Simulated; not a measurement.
# PbMo, r2SCAN: a self-consistent calculation at fixed positions

Program: an electronic-structure code (development build), plane waves with its own PAW datasets. The cell is a known structure type with other elements put in, then strained and with its atoms displaced. It was generated, and needn't be a real material.

## Input

Lengths are in Å, energies in eV and positions fractional. Keys for the starting density, mixing and convergence are left out.

```yaml
crystal:
  lattice:
    - [3.101578, 0.000609, -0.013583]
    - [0.000609, 3.252906, -0.059517]
    - [-0.018241, -0.079929, 4.123822]
  atoms:
    - { symbol: Pb, position: [0.004021, 0.987511, 0.010349] }
    - { symbol: Mo, position: [0.511809, 0.480948, 0.512701] }
kpoints:
  mp_grid: { grid: [6, 6, 5], shift: [0.5, 0.0, 0.5] }
magnetization:
  spin_polarized: false
scf:
  occupations: { method: fermi_dirac }
  lower_state_search: "off"
hamiltonian:
  pseudopotentials: { kind: paw }
  xc: r2scan
basis:
  ecutwfc: 500
```

## Result

- Free energy: -16886.3297 eV per cell, -8443.1649 eV per atom (its zero depends on the PAW datasets)
- Energy extrapolated to zero smearing: -16886.2830 eV per cell
- Valence electrons: 28
- k-points at the start of the run: 90
- Spin: not polarised

Electrons near each atom are the smooth valence density's integral over a sphere (radii in Å: Pb 1.40, Mo 1.40). The spheres may overlap, only waves up to 11 Å⁻¹ are summed, and the values aren't ionic charges.

| Atom | Electrons |
|---|---|
| Pb 1 | 12.21 |
| Mo 2 | 12.43 |

Long-wave Fourier components of the smooth valence density, as its integral over the cell times exp(-iG·r), in electrons:

| h k l | d, Å | Re | Im |
|---|---|---|---|
| 0 0 1 | 4.122 | -0.25 | 0.17 |
| 0 1 0 | 3.251 | -0.19 | -0.36 |
| 1 0 0 | 3.102 | -0.15 | 0.40 |
| 0 1 -1 | 2.601 | 12.7 | 2.20 |
| 0 1 1 | 2.507 | 12.2 | 0.33 |
| 1 0 -1 | 2.489 | 12.1 | 0.27 |
| 1 0 1 | 2.468 | 11.9 | -1.46 |
| 1 1 0 | 2.244 | 10.4 | 0.51 |
| 1 -1 0 | 2.244 | 10.3 | -1.55 |
| 0 0 2 | 2.061 | 8.96 | -1.31 |
| 1 1 -1 | 1.998 | -0.06 | -0.04 |
| 1 -1 1 | 1.987 | 0.04 | 0.45 |
| 1 -1 -1 | 1.955 | -0.03 | 0.31 |
| 1 1 1 | 1.945 | -0.05 | 0.09 |

This state isn't known to be the ground state.
